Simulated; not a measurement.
# Zn2Cs2H4O8, LDA: a self-consistent calculation at fixed positions

Program: an electronic-structure code (development build), plane waves with its own PAW datasets. The cell is a known structure type with other elements put in, at an estimated volume. It was generated, and needn't be a real material.

## Input

Lengths are in Å, energies in eV and positions fractional. Keys for the starting density, mixing and convergence are left out.

```yaml
crystal:
  lattice:
    - [0.0, 5.494881, 3.894867]
    - [0.0, -5.494881, 3.894867]
    - [5.699275, 0.0, -3.894867]
  atoms:
    - { symbol: Zn, position: [0.0, 0.0, 0.0] }
    - { symbol: Zn, position: [0.75, 0.25, 0.5] }
    - { symbol: Cs, position: [0.4877, 0.4877, 0.0] }
    - { symbol: Cs, position: [0.2377, 0.7377, 0.5] }
    - { symbol: H, position: [0.0057, 0.6463, 0.9194] }
    - { symbol: H, position: [0.7269, 0.0863, 0.0806] }
    - { symbol: H, position: [0.8363, 0.9769, 0.5806] }
    - { symbol: H, position: [0.3963, 0.2557, 0.4194] }
    - { symbol: O, position: [0.2167, 0.2729, 0.2388] }
    - { symbol: O, position: [0.0341, 0.9779, 0.7612] }
    - { symbol: O, position: [0.7279, 0.2841, 0.2612] }
    - { symbol: O, position: [0.0229, 0.4667, 0.7388] }
    - { symbol: O, position: [0.0244, 0.7852, 0.0554] }
    - { symbol: O, position: [0.7298, 0.969, 0.9446] }
    - { symbol: O, position: [0.719, 0.9798, 0.4446] }
    - { symbol: O, position: [0.5352, 0.2744, 0.5554] }
kpoints:
  mp_grid: { grid: [3, 3, 3], shift: [0.0, 0.0, 0.0] }
magnetization:
  spin_polarized: false
scf:
  occupations: { method: fermi_dirac }
  lower_state_search: "off"
hamiltonian:
  pseudopotentials: { kind: paw }
  xc: lda
basis:
  ecutwfc: 420
```

## Result

- Free energy: -21993.3844 eV per cell, -1374.5865 eV per atom (its zero depends on the PAW datasets)
- Energy extrapolated to zero smearing: -21993.0896 eV per cell
- Valence electrons: 94
- k-points at the start of the run: 8
- Spin: not polarised

Electrons near each atom are the smooth valence density's integral over a sphere (radii in Å: Zn 1.40, Cs 1.40, H 0.66, O 0.95). The spheres may overlap, only waves up to 11 Å⁻¹ are summed, and the values aren't ionic charges.

| Atom | Electrons |
|---|---|
| Zn 1 | 14.47 |
| Zn 2 | 14.47 |
| Cs 3 | 6.67 |
| Cs 4 | 6.67 |
| H 5 | 0.95 |
| H 6 | 0.95 |
| H 7 | 0.95 |
| H 8 | 0.95 |
| O 9 | 5.54 |
| O 10 | 5.54 |
| O 11 | 5.54 |
| O 12 | 5.54 |
| O 13 | 5.81 |
| O 14 | 5.81 |
| O 15 | 5.81 |
| O 16 | 5.81 |

Long-wave Fourier components of the smooth valence density, as its integral over the cell times exp(-iG·r), in electrons:

| h k l | d, Å | Re | Im |
|---|---|---|---|
| 0 1 0 | 5.551 | 14.1 | -14.7 |
| 0 1 -1 | 5.551 | 14.7 | 14.1 |
| 1 0 0 | 5.551 | 14.7 | 14.1 |
| 1 0 -1 | 5.551 | 14.1 | -14.7 |
| 1 -1 -1 | 3.956 | 29.3 | 0.00 |
| 1 -1 1 | 3.956 | 29.3 | 0.00 |
| 0 1 1 | 3.261 | 0.88 | 15.4 |
| 0 1 -2 | 3.261 | 15.4 | -0.88 |
| 1 0 1 | 3.261 | 15.4 | -0.88 |
| 1 0 -2 | 3.261 | 0.88 | 15.4 |
| 1 1 0 | 3.216 | 24.0 | 19.1 |
| 1 1 -2 | 3.216 | 24.0 | 19.1 |
| 1 -2 0 | 3.183 | 15.4 | 0.26 |
| 1 -2 1 | 3.183 | -0.26 | 15.4 |

This state isn't known to be the ground state.
